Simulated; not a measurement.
# Eu4Ce2Si6, PBE: a self-consistent calculation at fixed positions

Program: an electronic-structure code (development build), plane waves with its own PAW datasets. The cell is a known structure type with other elements put in, then strained and with its atoms displaced. It was generated, and needn't be a real material.

## Input

Lengths are in Å, energies in eV and positions fractional. Keys for the starting density, mixing and convergence are left out.

```yaml
crystal:
  lattice:
    - [4.488214, 7.612697, 0.04679]
    - [-4.233659, 7.465729, -0.132406]
    - [0.093893, -0.0259, 4.556106]
  atoms:
    - { symbol: Eu, position: [0.500309, 0.497289, 0.013297] }
    - { symbol: Eu, position: [0.500477, 0.994817, 0.000714] }
    - { symbol: Eu, position: [0.006234, 0.486991, 0.995512] }
    - { symbol: Ce, position: [0.344331, 0.326898, 0.5117] }
    - { symbol: Ce, position: [0.677961, 0.658895, 0.50885] }
    - { symbol: Si, position: [0.155202, 0.159756, 0.511951] }
    - { symbol: Si, position: [0.829494, 0.334217, 0.507436] }
    - { symbol: Si, position: [0.690221, 0.149592, 0.513557] }
    - { symbol: Si, position: [0.846976, 0.828716, 0.514766] }
    - { symbol: Si, position: [0.151719, 0.675643, 0.485329] }
    - { symbol: Si, position: [0.323157, 0.83821, 0.510312] }
    - { symbol: Eu, position: [0.998805, 9.8e-05, 0.010063] }
kpoints:
  mp_grid: { grid: [3, 3, 4], shift: [0.0, 0.5, 0.0] }
magnetization:
  spin_polarized: false
scf:
  occupations: { method: fermi_dirac }
  lower_state_search: "off"
hamiltonian:
  pseudopotentials: { kind: paw }
  xc: pbe
basis:
  ecutwfc: 420
```

## Result

- Free energy: -52007.5928 eV per cell, -4333.9661 eV per atom (its zero depends on the PAW datasets)
- Energy extrapolated to zero smearing: -52005.8280 eV per cell
- Valence electrons: 116
- k-points at the start of the run: 19
- Spin: not polarised

Electrons near each atom are the smooth valence density's integral over a sphere (radii in Å: Eu 1.40, Ce 1.40, Si 1.40). The spheres may overlap, only waves up to 11 Å⁻¹ are summed, and the values aren't ionic charges.

| Atom | Electrons |
|---|---|
| Eu 1 | 14.74 |
| Eu 2 | 14.74 |
| Eu 3 | 14.74 |
| Ce 4 | 9.66 |
| Ce 5 | 9.77 |
| Si 6 | 3.38 |
| Si 7 | 3.54 |
| Si 8 | 3.42 |
| Si 9 | 3.52 |
| Si 10 | 3.43 |
| Si 11 | 3.33 |
| Eu 12 | 14.68 |

Long-wave Fourier components of the smooth valence density, as its integral over the cell times exp(-iG·r), in electrons:

| h k l | d, Å | Re | Im |
|---|---|---|---|
| 1 0 0 | 7.657 | -5.60 | 0.61 |
| 1 1 0 | 7.536 | -6.15 | -0.52 |
| 0 1 0 | 7.434 | -6.31 | -1.10 |
| 0 0 1 | 4.553 | 21.5 | 0.08 |
| 2 1 0 | 4.418 | 10.5 | -0.61 |
| 1 -1 0 | 4.356 | 10.4 | -0.15 |
| 1 2 0 | 4.289 | 10.2 | 0.63 |
| 1 0 1 | 3.966 | 3.75 | -0.82 |
| 0 1 -1 | 3.956 | 4.17 | -0.50 |
| 1 1 -1 | 3.918 | 4.14 | 1.74 |
| 1 1 1 | 3.876 | 4.32 | -3.17 |
| 1 0 -1 | 3.863 | 4.10 | -1.19 |
| 2 0 0 | 3.828 | 34.2 | 0.07 |
| 0 1 1 | 3.813 | 4.75 | -0.91 |

This state isn't known to be the ground state.
